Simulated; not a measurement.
# Pd2Ir2O6, a composed functional: a self-consistent calculation at fixed positions

Program: an electronic-structure code (development build), plane waves with its own PAW datasets. The cell is a known structure type with other elements put in, at an estimated volume. It was generated, and needn't be a real material.

## Input

Lengths are in Å, energies in eV and positions fractional. Keys for the starting density, mixing and convergence are left out.

```yaml
crystal:
  lattice:
    - [2.96383495, 0.0, 0.0]
    - [1.48191748, -4.65855842, 0.0]
    - [0.0, 0.0, -6.88497087]
  atoms:
    - { symbol: Pd, position: [0.2496, 0.5008, 0.75] }
    - { symbol: Pd, position: [0.7504, 0.4992, 0.25] }
    - { symbol: Ir, position: [0.0, 0.0, 0.0] }
    - { symbol: Ir, position: [0.0, 0.0, 0.5] }
    - { symbol: O, position: [0.92512, 0.14976, 0.75] }
    - { symbol: O, position: [0.07488, 0.85024, 0.25] }
    - { symbol: O, position: [0.62673, 0.74654, 0.95006] }
    - { symbol: O, position: [0.37327, 0.25346, 0.45006] }
    - { symbol: O, position: [0.37327, 0.25346, 0.04994] }
    - { symbol: O, position: [0.62673, 0.74654, 0.54994] }
kpoints:
  mp_grid: { grid: [6, 4, 3], shift: [0.5, 0.0, 0.5] }
magnetization:
  spin_polarized: false
scf:
  occupations: { method: fermi_dirac }
  lower_state_search: "off"
hamiltonian:
  pseudopotentials: { kind: paw }
  xc: { exchange: r2scan, correlation: pbe }
basis:
  ecutwfc: 500
```

## Result

- Free energy: -41262.2851 eV per cell, -4126.2285 eV per atom (its zero depends on the PAW datasets)
- Energy extrapolated to zero smearing: -41262.1275 eV per cell
- Valence electrons: 106
- k-points at the start of the run: 24
- Spin: not polarised

Electrons near each atom are the smooth valence density's integral over a sphere (radii in Å: Pd 1.40, Ir 1.40, O 0.95). The spheres may overlap, only waves up to 11 Å⁻¹ are summed, and the values aren't ionic charges.

| Atom | Electrons |
|---|---|
| Pd 1 | 17.22 |
| Pd 2 | 17.22 |
| Ir 3 | 17.41 |
| Ir 4 | 17.41 |
| O 5 | 5.94 |
| O 6 | 5.94 |
| O 7 | 5.84 |
| O 8 | 5.84 |
| O 9 | 5.84 |
| O 10 | 5.84 |

Long-wave Fourier components of the smooth valence density, as its integral over the cell times exp(-iG·r), in electrons:

| h k l | d, Å | Re | Im |
|---|---|---|---|
| 0 1 0 | 4.659 | 2.51 | 0.00 |
| 0 1 1 | 3.858 | 1.72 | 0.00 |
| 0 1 -1 | 3.858 | -1.72 | 0.00 |
| 0 0 2 | 3.442 | 2.51 | 0.00 |
| 1 0 0 | 2.824 | 14.2 | 0.00 |
| 1 1 0 | 2.824 | 14.2 | 0.00 |
| 0 1 2 | 2.769 | 34.5 | 0.00 |
| 0 1 -2 | 2.769 | 34.5 | 0.00 |
| 1 0 1 | 2.613 | 13.6 | 0.00 |
| 1 0 -1 | 2.613 | -13.6 | 0.00 |
| 1 1 1 | 2.613 | -13.6 | 0.00 |
| 1 1 -1 | 2.613 | 13.6 | 0.00 |
| 0 2 0 | 2.329 | 16.4 | 0.00 |
| 0 2 1 | 2.206 | 6.76 | 0.00 |

This state isn't known to be the ground state.
